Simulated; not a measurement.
# Pd6Tb2, r2SCAN: a self-consistent calculation at fixed positions

Program: an electronic-structure code (development build), plane waves with its own PAW datasets. The cell is a slab in vacuum. It was generated, and needn't be a real material.

## Input

Lengths are in Å, energies in eV and positions fractional. Keys for the starting density, mixing and convergence are left out.

```yaml
crystal:
  lattice:
    - [4.041404, 0.0, 0.0]
    - [0.264589, -5.5897, 0.0]
    - [0.0, 0.0, 21.20172474]
  atoms:
    - { symbol: Pd, position: [0.522249, 0.361804, 0.4688011], spin: 1.0 }
    - { symbol: Pd, position: [0.539495, 0.829334, 0.59703767], spin: -1.0 }
    - { symbol: Pd, position: [0.032755, 0.615393, 0.40091078], spin: 1.0 }
    - { symbol: Pd, position: [0.946593, 0.147234, 0.53226944], spin: -1.0 }
    - { symbol: Pd, position: [0.560964, 0.852518, 0.46453228], spin: 1.0 }
    - { symbol: Pd, position: [0.459842, 0.399393, 0.59908922], spin: -1.0 }
    - { symbol: Tb, position: [0.944574, 0.117764, 0.4026458], spin: 6.0 }
    - { symbol: Tb, position: [0.997376, 0.596206, 0.52162371], spin: -6.0 }
kpoints:
  mp_grid: { grid: [5, 3, 1], shift: [0.0, 0.0, 0.0] }
magnetization:
  spin_polarized: true
scf:
  occupations: { method: fermi_dirac }
hamiltonian:
  pseudopotentials: { kind: paw }
  xc: r2scan
efield:
  axis: 3
  dipole_correction: true
basis:
  ecutwfc: 500
```

## Result

- Free energy: -61828.1651 eV per cell, -7728.5206 eV per atom (its zero depends on the PAW datasets)
- Energy extrapolated to zero smearing: -61828.0811 eV per cell
- Valence electrons: 146
- k-points at the start of the run: 8
- Spin: collinear
- Total spin moment of the cell: about -0.1 μB

Electrons near each atom are the smooth valence density's integral over a sphere (radii in Å: Pd 1.40, Tb 1.40). The spheres may overlap, only waves up to 11 Å⁻¹ are summed, and the values aren't ionic charges. The spin moments are the program's own, from other spheres that don't overlap.

| Atom | Electrons | Spin moment, μB |
|---|---|---|
| Pd 1 | 17.70 | -0.01 |
| Pd 2 | 17.30 | -0.01 |
| Pd 3 | 17.42 | -0.01 |
| Pd 4 | 17.52 | -0.02 |
| Pd 5 | 17.59 | -0.02 |
| Pd 6 | 17.35 | -0.01 |
| Tb 7 | 16.94 | 5.92 |
| Tb 8 | 17.22 | -6.06 |

Long-wave Fourier components of the smooth valence density, as its integral over the cell times exp(-iG·r), in electrons:

| h k l | d, Å | Re | Im |
|---|---|---|---|
| 0 0 1 | 21.202 | -130 | -1.80 |
| 0 0 2 | 10.601 | 88.3 | 3.10 |
| 0 0 3 | 7.067 | -37.7 | -3.71 |
| 0 1 0 | 5.590 | -9.76 | 1.46 |
| 0 1 1 | 5.405 | 7.92 | -3.46 |
| 0 1 -1 | 5.405 | 9.27 | 2.06 |
| 0 0 4 | 5.300 | -3.68 | 3.79 |
| 0 1 2 | 4.944 | -4.94 | 3.23 |
| 0 1 -2 | 4.944 | -6.47 | -5.61 |
| 0 1 3 | 4.384 | 2.61 | -1.11 |
| 0 1 -3 | 4.384 | 2.50 | 7.65 |
| 0 0 5 | 4.240 | 24.4 | -3.50 |
| 1 0 0 | 4.037 | -0.21 | 13.9 |
| 1 0 1 | 3.966 | 1.63 | -34.0 |

This state isn't known to be the ground state. An open f shell has many self-consistent states, and a run often ends in a higher one.
